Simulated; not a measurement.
# Bi2Au4, LDA: a self-consistent calculation at fixed positions

Program: an electronic-structure code (development build), plane waves with its own PAW datasets. The cell is a slab in vacuum. It was generated, and needn't be a real material.

## Input

Lengths are in Å, energies in eV and positions fractional. Keys for the starting density, mixing and convergence are left out.

```yaml
crystal:
  lattice:
    - [5.310619, 0.0, 0.0]
    - [-2.382345, -4.778826, 0.0]
    - [0.0, 0.0, 19.65403119]
  atoms:
    - { symbol: Bi, position: [0.944136, 0.052135, 0.43248125] }
    - { symbol: Bi, position: [0.650651, 0.411768, 0.47319175] }
    - { symbol: Au, position: [0.62185, 0.88734, 0.56721595] }
    - { symbol: Au, position: [0.120787, 0.888049, 0.56220426] }
    - { symbol: Au, position: [0.076681, 0.392575, 0.56751875] }
    - { symbol: Au, position: [0.267469, 0.701469, 0.44856885] }
kpoints:
  mp_grid: { grid: [4, 4, 1], shift: [0.5, 0.0, 0.0] }
magnetization:
  spin_polarized: false
scf:
  occupations: { method: fermi_dirac }
  lower_state_search: "off"
hamiltonian:
  pseudopotentials: { kind: paw }
  xc: lda
efield:
  axis: 3
  dipole_correction: true
  amplitude: 0.163
basis:
  ecutwfc: 420
```

## Result

- Free energy: -75628.1939 eV per cell, -12604.6990 eV per atom (its zero depends on the PAW datasets)
- Energy extrapolated to zero smearing: -75628.1541 eV per cell
- Valence electrons: 106
- k-points at the start of the run: 8
- Spin: not polarised

Electrons near each atom are the smooth valence density's integral over a sphere (radii in Å: Bi 1.40, Au 1.40). The spheres may overlap, only waves up to 11 Å⁻¹ are summed, and the values aren't ionic charges.

| Atom | Electrons |
|---|---|
| Bi 1 | 12.80 |
| Bi 2 | 12.78 |
| Au 3 | 17.88 |
| Au 4 | 17.99 |
| Au 5 | 17.90 |
| Au 6 | 17.86 |

Long-wave Fourier components of the smooth valence density, as its integral over the cell times exp(-iG·r), in electrons:

| h k l | d, Å | Re | Im |
|---|---|---|---|
| 0 0 1 | 19.654 | -97.3 | 8.09 |
| 0 0 2 | 9.827 | 73.6 | -13.8 |
| 0 0 3 | 6.551 | -41.2 | 15.7 |
| 0 0 4 | 4.913 | 8.10 | -13.2 |
| 0 1 0 | 4.779 | 7.89 | 15.7 |
| 1 0 0 | 4.753 | 16.0 | -9.57 |
| 0 1 1 | 4.644 | -8.09 | -11.4 |
| 0 1 -1 | 4.644 | -4.72 | -17.5 |
| 1 0 1 | 4.620 | -13.2 | 11.3 |
| 1 0 -1 | 4.620 | -14.8 | 6.04 |
| 1 -1 0 | 4.528 | -10.6 | 16.0 |
| 1 -1 1 | 4.412 | 6.86 | -15.3 |
| 1 -1 -1 | 4.412 | 13.2 | -12.0 |
| 0 1 2 | 4.298 | 5.28 | 5.01 |

This state isn't known to be the ground state.
